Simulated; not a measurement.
# Ba2Rh, r2SCAN with spin-orbit coupling: a self-consistent calculation at fixed positions

Program: an electronic-structure code (development build), plane waves with its own PAW datasets. The cell is a known structure type with other elements put in, at an estimated volume. It was generated, and needn't be a real material.

## Input

Lengths are in Å, energies in eV and positions fractional. Keys for the starting density, mixing and convergence are left out.

```yaml
crystal:
  lattice:
    - [2.067741, 3.581429, 0.0]
    - [-2.067741, 3.581429, 0.0]
    - [-2.067741, 1.193806, 7.626488]
  atoms:
    - { symbol: Ba, position: [0.2669, 0.4662, 0.8007] }
    - { symbol: Ba, position: [0.7331, 0.5338, 0.1993] }
    - { symbol: Rh, position: [0.0, 0.0, 0.0] }
kpoints:
  mp_grid: { grid: [5, 5, 3], shift: [0.0, 0.0, 0.0] }
magnetization:
  noncollinear: true
  spin_orbit: true
scf:
  occupations: { method: gaussian, width: 0.2019 }
hamiltonian:
  pseudopotentials: { kind: paw_fr }
  xc: r2scan
basis:
  ecutwfc: 500
```

## Result

- Free energy: -18310.4129 eV per cell, -6103.4710 eV per atom (its zero depends on the PAW datasets)
- Energy extrapolated to zero smearing: -18310.3887 eV per cell
- Valence electrons: 37
- k-points at the start of the run: 24
- Spin: spinor wavefunctions, with every site's spin moment under 0.01 μB

Electrons near each atom are the smooth valence density's integral over a sphere (radii in Å: Ba 1.40, Rh 1.40). The spheres may overlap, only waves up to 11 Å⁻¹ are summed, and the values aren't ionic charges.

| Atom | Electrons |
|---|---|
| Ba 1 | 7.54 |
| Ba 2 | 7.54 |
| Rh 3 | 16.59 |

Long-wave Fourier components of the smooth valence density, as its integral over the cell times exp(-iG·r), in electrons:

| h k l | d, Å | Re | Im |
|---|---|---|---|
| 0 0 1 | 7.627 | 21.1 | 0.00 |
| 0 0 2 | 3.813 | 4.87 | 0.00 |
| 0 1 1 | 3.538 | 11.4 | 0.00 |
| 1 0 0 | 3.538 | 11.4 | 0.00 |
| 1 1 0 | 3.538 | 11.4 | 0.00 |
| 0 1 0 | 3.418 | 3.71 | 0.00 |
| 1 0 -1 | 3.418 | 3.72 | 0.00 |
| 1 1 1 | 3.418 | 3.72 | 0.00 |
| 0 1 2 | 3.035 | 17.4 | 0.00 |
| 1 0 1 | 3.035 | 17.4 | 0.00 |
| 1 1 -1 | 3.035 | 17.4 | 0.00 |
| 0 1 -1 | 2.820 | 7.19 | 0.00 |
| 1 0 -2 | 2.820 | 7.19 | 0.00 |
| 1 1 2 | 2.820 | 7.19 | 0.00 |

This state isn't known to be the ground state.
